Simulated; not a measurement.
# Cl4Nb2S4, a composed functional: a self-consistent calculation at fixed positions

Program: an electronic-structure code (development build), plane waves with its own PAW datasets. The cell is strained, with displaced atoms. It was generated, and needn't be a real material.

## Input

Lengths are in Å, energies in eV and positions fractional. Keys for the starting density, mixing and convergence are left out.

```yaml
crystal:
  lattice:
    - [6.290269, 0.006928, 0.004177]
    - [3.139015, -5.543851, -0.014662]
    - [2.405645, -0.016212, -6.283794]
  atoms:
    - { symbol: Cl, position: [0.412576, 0.591508, 0.231996] }
    - { symbol: Cl, position: [0.989618, 0.594864, 0.759981] }
    - { symbol: Cl, position: [0.578586, 0.394602, 0.761562] }
    - { symbol: Cl, position: [0.015742, 0.415523, 0.232683] }
    - { symbol: Nb, position: [0.144421, 0.736541, 0.984022] }
    - { symbol: Nb, position: [0.865885, 0.255994, 0.00103] }
    - { symbol: S, position: [0.855589, 0.990759, 0.314151] }
    - { symbol: S, position: [0.147706, 0.012582, 0.667212] }
    - { symbol: S, position: [0.654244, 0.006728, 0.152853] }
    - { symbol: S, position: [0.337246, 0.997079, 0.845183] }
kpoints:
  mp_grid: { grid: [4, 3, 3], shift: [0.0, 0.5, 0.5] }
magnetization:
  spin_polarized: false
scf:
  occupations: { method: fermi_dirac, width: 0.0802 }
  lower_state_search: "off"
hamiltonian:
  pseudopotentials: { kind: paw }
  xc:
    exchange: { pbe: { weight: 1.0, kappa: 0.933, mu: 0.2486 } }
    correlation: { pbe: { weight: 1.0, beta: 0.0764 } }
basis:
  ecutwfc: 420
```

## Result

- Free energy: -17124.1627 eV per cell, -1712.4163 eV per atom (its zero depends on the PAW datasets)
- Energy extrapolated to zero smearing: -17124.1627 eV per cell
- Valence electrons: 78
- k-points at the start of the run: 19
- Spin: not polarised

Electrons near each atom are the smooth valence density's integral over a sphere (radii in Å: Cl 1.28, Nb 1.40, S 1.32). The spheres may overlap, only waves up to 11 Å⁻¹ are summed, and the values aren't ionic charges.

| Atom | Electrons |
|---|---|
| Cl 1 | 6.25 |
| Cl 2 | 6.24 |
| Cl 3 | 6.24 |
| Cl 4 | 6.23 |
| Nb 5 | 11.41 |
| Nb 6 | 11.40 |
| S 7 | 5.72 |
| S 8 | 5.65 |
| S 9 | 5.71 |
| S 10 | 5.72 |

Long-wave Fourier components of the smooth valence density, as the integral over the cell of the density times exp(-iG·r), in electrons:

| h k l | d, Å | Re | Im |
|---|---|---|---|
| 0 0 1 | 6.285 | 25.0 | 0.84 |
| 0 1 0 | 5.547 | -1.69 | -0.32 |
| 1 0 0 | 5.202 | 15.0 | -1.06 |
| 1 1 0 | 5.184 | 16.1 | 0.98 |
| 1 1 1 | 4.821 | 15.5 | 0.91 |
| 1 0 1 | 4.816 | 14.3 | 0.19 |
| 0 1 1 | 4.171 | -1.56 | 0.09 |
| 0 1 -1 | 4.147 | -1.05 | -0.23 |
| 1 0 -1 | 3.504 | 1.68 | -0.48 |
| 1 1 -1 | 3.491 | 4.12 | -0.36 |
| 1 1 2 | 3.171 | 7.93 | -0.45 |
| 1 0 2 | 3.164 | 8.53 | 0.43 |
| 0 0 2 | 3.143 | -6.02 | 0.26 |
| 1 -1 0 | 3.136 | -13.3 | 0.38 |

This state isn't known to be the ground state.
